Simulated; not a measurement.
# O8Se2Ge2, BLYP: a self-consistent calculation at fixed positions

Program: an electronic-structure code (development build), plane waves with its own PAW datasets. The cell is a slab in vacuum. It was generated, and needn't be a real material.

## Input

Lengths are in Å, energies in eV and positions fractional. Keys for the starting density, mixing and convergence are left out.

```yaml
crystal:
  lattice:
    - [4.945098, 0.0, 0.0]
    - [-1.915578, 4.497934, 0.0]
    - [0.0, 0.0, 22.06915417]
  atoms:
    - { symbol: O, position: [0.685256, 0.756898, 0.60976288] }
    - { symbol: O, position: [0.287637, 0.271757, 0.46906447] }
    - { symbol: O, position: [0.764153, 0.740251, 0.47639959] }
    - { symbol: O, position: [0.270732, 0.321161, 0.61484704] }
    - { symbol: O, position: [0.192151, 0.737185, 0.39365346] }
    - { symbol: O, position: [0.764423, 0.292271, 0.53028226] }
    - { symbol: O, position: [0.731256, 0.260737, 0.40152523] }
    - { symbol: O, position: [0.209299, 0.764193, 0.54693513] }
    - { symbol: Se, position: [0.376922, 0.70047, 0.61033899] }
    - { symbol: Se, position: [0.627015, 0.28595, 0.47299378] }
    - { symbol: Ge, position: [0.025103, 0.027353, 0.38515296] }
    - { symbol: Ge, position: [0.994385, 0.028968, 0.54618715] }
kpoints:
  mp_grid: { grid: [4, 4, 1], shift: [0.0, 0.5, 0.0] }
magnetization:
  spin_polarized: false
scf:
  occupations: { method: fermi_dirac }
  lower_state_search: "off"
hamiltonian:
  pseudopotentials: { kind: paw }
  xc: blyp
efield:
  axis: 3
  dipole_correction: true
basis:
  ecutwfc: 420
```

## Result

- Free energy: -24106.0869 eV per cell, -2008.8406 eV per atom (its zero depends on the PAW datasets)
- Energy extrapolated to zero smearing: -24106.0014 eV per cell
- Valence electrons: 108
- k-points at the start of the run: 8
- Spin: not polarised

Electrons near each atom are the smooth valence density's integral over a sphere (radii in Å: O 0.95, Se 1.40, Ge 1.40). The spheres may overlap, only waves up to 11 Å⁻¹ are summed, and the values aren't ionic charges.

| Atom | Electrons |
|---|---|
| O 1 | 6.18 |
| O 2 | 5.77 |
| O 3 | 5.56 |
| O 4 | 5.70 |
| O 5 | 5.44 |
| O 6 | 6.19 |
| O 7 | 5.66 |
| O 8 | 5.78 |
| Se 9 | 17.94 |
| Se 10 | 18.30 |
| Ge 11 | 12.68 |
| Ge 12 | 13.02 |

Long-wave Fourier components of the smooth valence density, as its integral over the cell times exp(-iG·r), in electrons:

| h k l | d, Å | Re | Im |
|---|---|---|---|
| 0 0 1 | 22.069 | -93.4 | 3.64 |
| 0 0 2 | 11.035 | 56.7 | -5.79 |
| 0 0 3 | 7.356 | -14.9 | 5.70 |
| 0 0 4 | 5.517 | -14.4 | -3.72 |
| 1 0 0 | 4.550 | 3.95 | -1.36 |
| 0 1 0 | 4.498 | 10.6 | -3.07 |
| 1 0 1 | 4.456 | 3.37 | -12.0 |
| 1 0 -1 | 4.456 | -9.80 | 8.88 |
| 0 0 5 | 4.414 | 22.2 | 0.95 |
| 0 1 1 | 4.407 | -20.2 | -1.55 |
| 0 1 -1 | 4.407 | 2.24 | 12.4 |
| 1 0 2 | 4.206 | -9.30 | 22.0 |
| 1 0 -2 | 4.206 | 12.0 | -4.81 |
| 0 1 2 | 4.165 | 22.9 | -2.32 |

This state isn't known to be the ground state.
